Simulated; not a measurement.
# La2GeMgO6, revPBE: a self-consistent calculation at fixed positions

Program: an electronic-structure code (development build), plane waves with its own PAW datasets. The cell is strained, with displaced atoms. It was generated, and needn't be a real material.

## Input

Lengths are in Å, energies in eV and positions fractional. Keys for the starting density, mixing and convergence are left out.

```yaml
crystal:
  lattice:
    - [2.713528, 1.585078, 4.418309]
    - [-2.699224, 1.583887, 4.409862]
    - [0.006121, -3.167352, 4.413508]
  atoms:
    - { symbol: La, position: [0.776573, 0.745974, 0.734037] }
    - { symbol: Ge, position: [0.509451, 0.498876, 0.491895] }
    - { symbol: Mg, position: [0.991808, 0.994683, 3.7e-05] }
    - { symbol: O, position: [0.686869, 0.255693, 0.793321] }
    - { symbol: O, position: [0.769038, 0.719891, 0.248037] }
    - { symbol: O, position: [0.254004, 0.782934, 0.686986] }
    - { symbol: O, position: [0.207622, 0.325663, 0.731739] }
    - { symbol: O, position: [0.728004, 0.22546, 0.320621] }
    - { symbol: O, position: [0.330334, 0.714355, 0.208903] }
    - { symbol: La, position: [0.259886, 0.23962, 0.241926] }
kpoints:
  mp_grid: { grid: [4, 4, 4], shift: [0.5, 0.5, 0.0] }
magnetization:
  spin_polarized: false
scf:
  occupations: { method: fermi_dirac }
  lower_state_search: "off"
hamiltonian:
  pseudopotentials: { kind: paw }
  xc: revpbe
basis:
  ecutwfc: 420
```

## Result

- Free energy: -22162.6872 eV per cell, -2216.2687 eV per atom (its zero depends on the PAW datasets)
- Energy extrapolated to zero smearing: -22162.6872 eV per cell
- Valence electrons: 82
- k-points at the start of the run: 32
- Spin: not polarised

Electrons near each atom are the smooth valence density's integral over a sphere (radii in Å: La 1.40, Ge 1.40, Mg 1.40, O 0.95). The spheres may overlap, only waves up to 11 Å⁻¹ are summed, and the values aren't ionic charges.

| Atom | Electrons |
|---|---|
| La 1 | 8.25 |
| Ge 2 | 15.56 |
| Mg 3 | 9.97 |
| O 4 | 5.80 |
| O 5 | 5.81 |
| O 6 | 5.80 |
| O 7 | 5.80 |
| O 8 | 5.86 |
| O 9 | 5.81 |
| La 10 | 8.19 |

Long-wave Fourier components of the smooth valence density, as its integral over the cell times exp(-iG·r), in electrons:

| h k l | d, Å | Re | Im |
|---|---|---|---|
| 0 0 1 | 4.472 | -5.50 | -0.53 |
| 1 0 0 | 4.437 | -5.87 | 1.37 |
| 0 1 0 | 4.428 | -5.73 | 0.57 |
| 1 1 1 | 4.414 | -6.94 | 0.66 |
| 1 1 0 | 3.861 | 16.7 | 2.32 |
| 1 0 1 | 3.838 | 16.6 | 3.07 |
| 0 1 1 | 3.830 | 16.5 | 0.06 |
| 1 0 -1 | 2.735 | 12.9 | -2.92 |
| 0 1 -1 | 2.733 | 13.5 | 0.38 |
| 1 1 2 | 2.716 | 15.5 | 1.98 |
| 2 1 1 | 2.711 | 14.9 | -0.21 |
| 1 -1 0 | 2.706 | 14.1 | 0.39 |
| 1 2 1 | 2.704 | 14.6 | 3.61 |
| 1 1 -1 | 2.339 | -0.61 | 1.09 |

This state isn't known to be the ground state.
